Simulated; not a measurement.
# La3NGd, r2SCAN +U: a self-consistent calculation at fixed positions

Program: an electronic-structure code (development build), plane waves with its own PAW datasets. The cell is a known structure type with other elements put in, at an estimated volume. It was generated, and needn't be a real material.

## Input

Lengths are in Å, energies in eV and positions fractional. Keys for the starting density, mixing and convergence are left out.

```yaml
crystal:
  lattice:
    - [5.246152, 0.0, 0.0]
    - [0.0, 5.246152, 0.0]
    - [0.0, 0.0, 5.246152]
  atoms:
    - { symbol: La, position: [0.5, 0.5, 0.0] }
    - { symbol: La, position: [0.0, 0.5, 0.5] }
    - { symbol: La, position: [0.5, 0.0, 0.5] }
    - { symbol: "N", position: [0.5, 0.5, 0.5] }
    - { symbol: Gd, position: [0.0, 0.0, 0.0] }
kpoints:
  mp_grid: { grid: [4, 4, 4], shift: [0.5, 0.5, 0.5] }
magnetization:
  spin_polarized: false
scf:
  occupations: { method: fermi_dirac }
hamiltonian:
  pseudopotentials: { kind: paw }
  xc: r2scan
  hubbard:
    projectors: all-electron-ortho-atomic
    sites: [{ species: Gd, l: f, u: 3.11, j: 0.94 }]
basis:
  ecutwfc: 500
```

## Result

- Free energy: -28520.8815 eV per cell, -5704.1763 eV per atom (its zero depends on the PAW datasets)
- Energy extrapolated to zero smearing: -28520.7728 eV per cell
- Valence electrons: 56
- k-points at the start of the run: 32 (the crystal's symmetry wasn't imposed)
- Spin: not polarised

Electrons near each atom are the smooth valence density's integral over a sphere (radii in Å: La 1.40, N 1.02, Gd 1.40). The spheres may overlap, only waves up to 11 Å⁻¹ are summed, and the values aren't ionic charges.

| Atom | Electrons |
|---|---|
| La 1 | 8.26 |
| La 2 | 8.26 |
| La 3 | 8.26 |
| N 4 | 4.77 |
| Gd 5 | 15.93 |

Eigenvalues of the Hubbard occupation matrices (for one spin):

- Gd 5 4f: 0.00 0.00 0.00 0.96 0.97 0.98 0.98

Long-wave Fourier components of the smooth valence density, as its integral over the cell times exp(-iG·r), in electrons:

| h k l | d, Å | Re | Im |
|---|---|---|---|
| 0 0 1 | 5.246 | 2.55 | 0.00 |
| 0 1 0 | 5.246 | 2.55 | 0.00 |
| 1 0 0 | 5.246 | 2.55 | 0.00 |
| 0 1 1 | 3.710 | 10.9 | 0.00 |
| 0 1 -1 | 3.710 | 10.9 | 0.00 |
| 1 0 1 | 3.710 | 10.9 | 0.00 |
| 1 0 -1 | 3.710 | 10.9 | 0.00 |
| 1 1 0 | 3.710 | 10.9 | 0.00 |
| 1 -1 0 | 3.710 | 10.9 | 0.00 |
| 1 1 1 | 3.029 | 19.1 | 0.00 |
| 1 1 -1 | 3.029 | 19.1 | 0.00 |
| 1 -1 1 | 3.029 | 19.1 | 0.00 |
| 1 -1 -1 | 3.029 | 19.1 | 0.00 |
| 0 0 2 | 2.623 | 21.9 | 0.00 |

This state isn't known to be the ground state.
